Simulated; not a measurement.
# Ag2Se4In2, a composed functional: a self-consistent calculation at fixed positions

Program: an electronic-structure code (development build), plane waves with its own PAW datasets. The cell is a known structure type with other elements put in, then strained and with its atoms displaced. It was generated, and needn't be a real material.

## Input

Lengths are in Å, energies in eV and positions fractional. Keys for the starting density, mixing and convergence are left out.

```yaml
crystal:
  lattice:
    - [0.004577, 6.075113, -0.021372]
    - [6.13112, 0.004577, -0.040241]
    - [3.104163, 3.059132, -5.624057]
  atoms:
    - { symbol: Ag, position: [0.003914, 0.953312, 0.995259] }
    - { symbol: Ag, position: [0.77305, 0.276127, 0.536791] }
    - { symbol: Se, position: [0.376933, 0.380389, 0.72696] }
    - { symbol: Se, position: [0.584026, 0.130744, 0.283393] }
    - { symbol: Se, position: [0.842135, 0.8975, 0.737051] }
    - { symbol: Se, position: [0.136298, 0.608893, 0.267329] }
    - { symbol: In, position: [0.466734, 0.488016, 0.994741] }
    - { symbol: In, position: [0.222789, 0.713199, 0.545335] }
kpoints:
  mp_grid: { grid: [4, 4, 3], shift: [0.5, 0.0, 0.5] }
magnetization:
  spin_polarized: false
scf:
  occupations: { method: fermi_dirac }
  lower_state_search: "off"
hamiltonian:
  pseudopotentials: { kind: paw }
  xc: { exchange: { rpw86: 0.36, pbe: 0.64 }, correlation: pbe }
basis:
  ecutwfc: 420
```

## Result

- Free energy: -48370.6722 eV per cell, -6046.3340 eV per atom (its zero depends on the PAW datasets)
- Energy extrapolated to zero smearing: -48370.6711 eV per cell
- Valence electrons: 128
- k-points at the start of the run: 24
- Spin: not polarised

Electrons near each atom are the smooth valence density's integral over a sphere (radii in Å: Ag 1.40, Se 1.40, In 1.40). The spheres may overlap, only waves up to 11 Å⁻¹ are summed, and the values aren't ionic charges.

| Atom | Electrons |
|---|---|
| Ag 1 | 18.03 |
| Ag 2 | 18.36 |
| Se 3 | 15.31 |
| Se 4 | 14.99 |
| Se 5 | 15.24 |
| Se 6 | 15.29 |
| In 7 | 11.55 |
| In 8 | 11.61 |

Long-wave Fourier components of the smooth valence density, as the integral over the cell of the density times exp(-iG·r), in electrons:

| h k l | d, Å | Re | Im |
|---|---|---|---|
| 0 0 1 | 5.593 | -6.77 | 7.75 |
| 0 1 1 | 5.406 | 10.5 | 13.2 |
| 1 0 1 | 5.354 | -1.83 | -6.65 |
| 0 1 0 | 5.347 | -0.08 | -4.58 |
| 1 0 0 | 5.323 | 5.04 | 1.79 |
| 1 1 1 | 4.318 | 1.35 | 10.2 |
| 1 -1 0 | 4.312 | -0.82 | -0.07 |
| 1 1 2 | 3.442 | 40.0 | -49.9 |
| 1 -1 -1 | 3.422 | 49.2 | -43.8 |
| 1 -1 1 | 3.408 | 38.0 | 37.1 |
| 1 1 0 | 3.395 | 38.6 | 51.6 |
| 0 1 2 | 3.204 | 0.78 | 3.63 |
| 1 0 2 | 3.188 | 12.2 | 2.20 |
| 1 0 -1 | 3.168 | 9.46 | -8.32 |

This state isn't known to be the ground state.
